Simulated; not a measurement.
# Tm2F2, r2SCAN: a self-consistent calculation at fixed positions

Program: an electronic-structure code (development build), plane waves with its own PAW datasets. The cell is a known structure type with other elements put in, at an estimated volume. It was generated, and needn't be a real material.

## Input

Lengths are in Å, energies in eV and positions fractional. Keys for the starting density, mixing and convergence are left out.

```yaml
crystal:
  lattice:
    - [0.0, 2.38099444, 2.38099444]
    - [2.38099444, 0.0, 2.38099444]
    - [4.76198888, 4.76198888, 0.0]
  atoms:
    - { symbol: Tm, position: [0.0, 0.0, 0.0], spin: 2.0 }
    - { symbol: Tm, position: [0.0, 0.0, 0.5], spin: -2.0 }
    - { symbol: F, position: [0.5, 0.5, 0.25] }
    - { symbol: F, position: [0.5, 0.5, 0.75] }
kpoints:
  mp_grid: { grid: [7, 7, 4], shift: [0.0, 0.0, 0.0] }
magnetization:
  spin_polarized: true
scf:
  occupations: { method: fermi_dirac, width: 0.0111 }
hamiltonian:
  pseudopotentials: { kind: paw }
  xc: r2scan
basis:
  ecutwfc: 500
```

## Result

- Free energy: -27467.9014 eV per cell, -6866.9754 eV per atom (its zero depends on the PAW datasets)
- Energy extrapolated to zero smearing: -27467.9010 eV per cell
- Valence electrons: 60
- k-points at the start of the run: 99 (the crystal's symmetry wasn't imposed)
- Spin: collinear
- Total spin moment of the cell: about 0.0 μB

Electrons near each atom are the smooth valence density's integral over a sphere (radii in Å: Tm 1.40, F 0.96). The spheres may overlap, only waves up to 11 Å⁻¹ are summed, and the values aren't ionic charges. The spin moments are the program's own, from other spheres that don't overlap.

| Atom | Electrons | Spin moment, μB |
|---|---|---|
| Tm 1 | 21.17 | 1.16 |
| Tm 2 | 21.17 | -1.16 |
| F 3 | 6.79 | 0.00 |
| F 4 | 6.79 | 0.00 |

Long-wave Fourier components of the smooth valence density, as its integral over the cell times exp(-iG·r), in electrons:

| h k l | d, Å | Re | Im |
|---|---|---|---|
| 0 0 2 | 2.749 | 19.8 | 0.00 |
| 0 1 0 | 2.749 | 19.7 | 0.00 |
| 1 0 0 | 2.749 | 19.7 | 0.00 |
| 1 1 2 | 2.749 | 19.7 | 0.00 |
| 0 1 2 | 2.381 | 36.4 | 0.00 |
| 1 0 2 | 2.381 | 36.4 | 0.00 |
| 1 1 0 | 2.381 | 36.4 | 0.00 |
| 0 1 -2 | 1.684 | 25.7 | 0.00 |
| 1 0 -2 | 1.684 | 25.7 | 0.00 |
| 1 1 4 | 1.684 | 25.7 | 0.00 |
| 1 2 2 | 1.684 | 25.7 | 0.00 |
| 1 -1 0 | 1.684 | 25.7 | 0.00 |
| 2 1 2 | 1.684 | 25.7 | 0.00 |
| 1 2 1 | 1.610 | 0.02 | 0.00 |

This state isn't known to be the ground state. An open f shell has many self-consistent states, and a run often ends in a higher one.
